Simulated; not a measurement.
# Sb2Yb2O2, LDA +U: a self-consistent calculation at fixed positions

Program: an electronic-structure code (development build), plane waves with its own PAW datasets. The cell is a known structure type with other elements put in, at an estimated volume. It was generated, and needn't be a real material.

## Input

Lengths are in Å, energies in eV and positions fractional. Keys for the starting density, mixing and convergence are left out.

```yaml
crystal:
  lattice:
    - [3.86220223, 0.0, 0.0]
    - [0.0, 3.86220223, 0.0]
    - [0.0, 0.0, 7.071349]
  atoms:
    - { symbol: Sb, position: [0.25, 0.25, 0.6348], spin: 1.85 }
    - { symbol: Sb, position: [0.75, 0.75, 0.3652], spin: 1.85 }
    - { symbol: Yb, position: [0.25, 0.25, 0.17081], spin: 1.85 }
    - { symbol: Yb, position: [0.75, 0.75, 0.82919], spin: 1.85 }
    - { symbol: O, position: [0.75, 0.25, 0.0], spin: 1.85 }
    - { symbol: O, position: [0.25, 0.75, 0.0], spin: 1.85 }
kpoints:
  mp_grid: { grid: [5, 5, 3], shift: [0.0, 0.0, 0.0] }
magnetization:
  spin_polarized: true
scf:
  occupations: { method: fermi_dirac }
  lower_state_search: "off"
hamiltonian:
  pseudopotentials: { kind: paw }
  xc: lda
  hubbard:
    projectors: all-electron-ortho-atomic
    sites:
      - { species: Yb, l: f, u_eff: 6.01 }
      - { species: O, l: p, u_eff: 0.0 }
    v: [{ species: [Yb, O], l: [f, p], v: 1.14, r_cut: 2.733 }]
basis:
  ecutwfc: 420
```

## Result

- Free energy: -40906.9855 eV per cell, -6817.8309 eV per atom (its zero depends on the PAW datasets)
- Valence electrons: 90
- Spin: collinear
- Total spin moment of the cell: about 1.2 μB

Electrons near each atom are the smooth valence density's integral over a sphere (radii in Å: Sb 1.40, Yb 1.40, O 0.95). The spheres may overlap, only waves up to 11 Å⁻¹ are summed, and the values aren't ionic charges. The spin moments are the program's own, from other spheres that don't overlap.

| Atom | Electrons | Spin moment, μB |
|---|---|---|
| Sb 1 | 13.12 | -0.02 |
| Sb 2 | 13.12 | -0.02 |
| Yb 3 | 22.27 | 0.59 |
| Yb 4 | 22.27 | 0.59 |
| O 5 | 5.64 | 0.05 |
| O 6 | 5.64 | 0.05 |

Long-wave Fourier components of the smooth valence density, as its integral over the cell times exp(-iG·r), in electrons:

| h k l | d, Å | Re | Im |
|---|---|---|---|
| 0 0 1 | 7.071 | 14.8 | 0.00 |
| 0 0 2 | 3.536 | -12.0 | 0.00 |
| 0 1 1 | 3.390 | -16.3 | 0.00 |
| 0 1 -1 | 3.390 | 16.3 | 0.00 |
| 1 0 1 | 3.390 | -16.3 | 0.00 |
| 1 0 -1 | 3.390 | 16.3 | 0.00 |
| 1 1 0 | 2.731 | -38.7 | 0.00 |
| 1 -1 0 | 2.731 | 38.7 | 0.00 |
| 0 1 2 | 2.608 | -40.6 | 0.00 |
| 0 1 -2 | 2.608 | 40.6 | 0.00 |
| 1 0 2 | 2.608 | -40.6 | 0.00 |
| 1 0 -2 | 2.608 | 40.6 | 0.00 |
| 1 1 1 | 2.548 | 4.01 | 0.00 |
| 1 1 -1 | 2.548 | 4.01 | 0.00 |

This state isn't known to be the ground state. It didn't hold when the run was restarted.
